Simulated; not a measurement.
# Lu4Si4Mn4, r2SCAN: a self-consistent calculation at fixed positions

Program: an electronic-structure code (development build), plane waves with its own PAW datasets. The cell matches entry 1521203 of the Crystallography Open Database, at 1.038 times its volume per atom.

## Input

Lengths are in Å, energies in eV and positions fractional. Keys for the starting density, mixing and convergence are left out.

```yaml
crystal:
  lattice:
    - [6.904442, 0.0, 0.0]
    - [0.0, 4.011056, 0.0]
    - [0.0, 0.0, 7.936059]
  atoms:
    - { symbol: Lu, position: [0.02488, 0.25, 0.67835] }
    - { symbol: Lu, position: [0.47512, 0.75, 0.17835] }
    - { symbol: Lu, position: [0.52488, 0.25, 0.82165] }
    - { symbol: Lu, position: [0.97512, 0.75, 0.32165] }
    - { symbol: Si, position: [0.2742, 0.25, 0.3765] }
    - { symbol: Si, position: [0.2258, 0.75, 0.8765] }
    - { symbol: Si, position: [0.7742, 0.25, 0.1235] }
    - { symbol: Si, position: [0.7258, 0.75, 0.6235] }
    - { symbol: Mn, position: [0.1378, 0.25, 0.0572] }
    - { symbol: Mn, position: [0.3622, 0.75, 0.5572] }
    - { symbol: Mn, position: [0.6378, 0.25, 0.4428] }
    - { symbol: Mn, position: [0.8622, 0.75, 0.9428] }
kpoints:
  mp_grid: { grid: [3, 5, 3], shift: [0.5, 0.0, 0.0] }
magnetization:
  spin_polarized: false
scf:
  occupations: { method: fermi_dirac }
  lower_state_search: "off"
hamiltonian:
  pseudopotentials: { kind: paw }
  xc: r2scan
basis:
  ecutwfc: 500
```

## Result

- Free energy: -77149.5024 eV per cell, -6429.1252 eV per atom (its zero depends on the PAW datasets)
- Energy extrapolated to zero smearing: -77149.2408 eV per cell
- Valence electrons: 176
- k-points at the start of the run: 12
- Spin: not polarised

Electrons near each atom are the smooth valence density's integral over a sphere (radii in Å: Lu 1.40, Si 1.40, Mn 1.40). The spheres may overlap, only waves up to 11 Å⁻¹ are summed, and the values aren't ionic charges.

| Atom | Electrons |
|---|---|
| Lu 1 | 22.88 |
| Lu 2 | 22.88 |
| Lu 3 | 22.88 |
| Lu 4 | 22.88 |
| Si 5 | 3.47 |
| Si 6 | 3.47 |
| Si 7 | 3.47 |
| Si 8 | 3.47 |
| Mn 9 | 14.43 |
| Mn 10 | 14.43 |
| Mn 11 | 14.43 |
| Mn 12 | 14.43 |

Long-wave Fourier components of the smooth valence density, as its integral over the cell times exp(-iG·r), in electrons:

| h k l | d, Å | Re | Im |
|---|---|---|---|
| 1 0 1 | 5.209 | -4.08 | 0.00 |
| 1 0 -1 | 5.209 | -4.08 | 0.00 |
| 0 0 2 | 3.968 | -12.6 | 0.00 |
| 0 1 1 | 3.580 | 46.9 | 0.00 |
| 0 1 -1 | 3.580 | -46.9 | 0.00 |
| 2 0 0 | 3.452 | 57.3 | 0.00 |
| 1 0 2 | 3.440 | -25.5 | 0.00 |
| 1 0 -2 | 3.440 | 25.5 | 0.00 |
| 1 1 1 | 3.178 | -22.4 | 0.00 |
| 1 1 -1 | 3.178 | -22.4 | 0.00 |
| 1 -1 1 | 3.178 | 22.4 | 0.00 |
| 1 -1 -1 | 3.178 | 22.4 | 0.00 |
| 2 0 1 | 3.166 | 5.83 | 0.00 |
| 2 0 -1 | 3.166 | -5.83 | 0.00 |

This state isn't known to be the ground state.
